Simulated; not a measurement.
# B2W, r2SCAN +U with spin-orbit coupling: a self-consistent calculation at fixed positions

Program: an electronic-structure code (development build), plane waves with its own PAW datasets. The cell is a known structure type with other elements put in, at an estimated volume. It was generated, and needn't be a real material.

## Input

Lengths are in Å, energies in eV and positions fractional. Keys for the starting density, mixing and convergence are left out.

```yaml
crystal:
  lattice:
    - [0.0, 2.697549, 0.0]
    - [2.697549, 0.0, 0.0]
    - [1.348774, 1.348774, -3.286069]
  atoms:
    - { symbol: B, position: [0.3347, 0.3347, 0.3306] }
    - { symbol: B, position: [0.6653, 0.6653, 0.6694] }
    - { symbol: W, position: [0.0, 0.0, 0.0], spin: 1, spin_axis: [0.35498, 0.35498, -0.86486] }
kpoints:
  mp_grid: { grid: [7, 7, 6], shift: [0.5, 0.5, 0.5] }
magnetization:
  noncollinear: true
  spin_orbit: true
scf:
  occupations: { method: fermi_dirac }
hamiltonian:
  pseudopotentials: { kind: paw_fr }
  xc: r2scan
  hubbard:
    projectors: all-electron-ortho-atomic
    sites: [{ species: W, l: d, u: 3.25, j: 0.83 }]
basis:
  ecutwfc: 500
```

## Result

- Free energy: -10680.0148 eV per cell, -3560.0049 eV per atom (its zero depends on the PAW datasets)
- Energy extrapolated to zero smearing: -10679.9965 eV per cell
- Valence electrons: 20
- k-points at the start of the run: 84
- Spin: spinor wavefunctions, with every site's spin moment under 0.01 μB

Electrons near each atom are the smooth valence density's integral over a sphere (radii in Å: B 1.15, W 1.40). The spheres may overlap, only waves up to 11 Å⁻¹ are summed, and the values aren't ionic charges.

| Atom | Electrons |
|---|---|
| B 1 | 3.39 |
| B 2 | 3.39 |
| W 3 | 13.83 |

Eigenvalues of the Hubbard occupation matrices (spin and orbital together):

- W 3 5d: 0.47 0.47 0.49 0.49 0.51 0.51 0.56 0.56 0.58 0.58

Long-wave Fourier components of the smooth valence density, as its integral over the cell times exp(-iG·r), in electrons:

| h k l | d, Å | Re | Im |
|---|---|---|---|
| 0 0 1 | 3.286 | 6.70 | 0.00 |
| 0 1 0 | 2.495 | 4.85 | 0.00 |
| 1 0 0 | 2.495 | 4.85 | 0.00 |
| 0 1 1 | 2.495 | 4.85 | 0.00 |
| 1 0 1 | 2.495 | 4.85 | 0.00 |
| 1 -1 0 | 1.907 | 4.35 | 0.00 |
| 1 1 1 | 1.907 | 4.35 | 0.00 |
| 0 1 -1 | 1.701 | 3.04 | 0.00 |
| 1 0 -1 | 1.701 | 3.04 | 0.00 |
| 0 1 2 | 1.701 | 3.04 | 0.00 |
| 1 0 2 | 1.701 | 3.04 | 0.00 |
| 1 1 0 | 1.650 | 2.29 | 0.00 |
| 1 -1 1 | 1.650 | 2.29 | 0.00 |
| 1 -1 -1 | 1.650 | 2.29 | 0.00 |

This state isn't known to be the ground state.
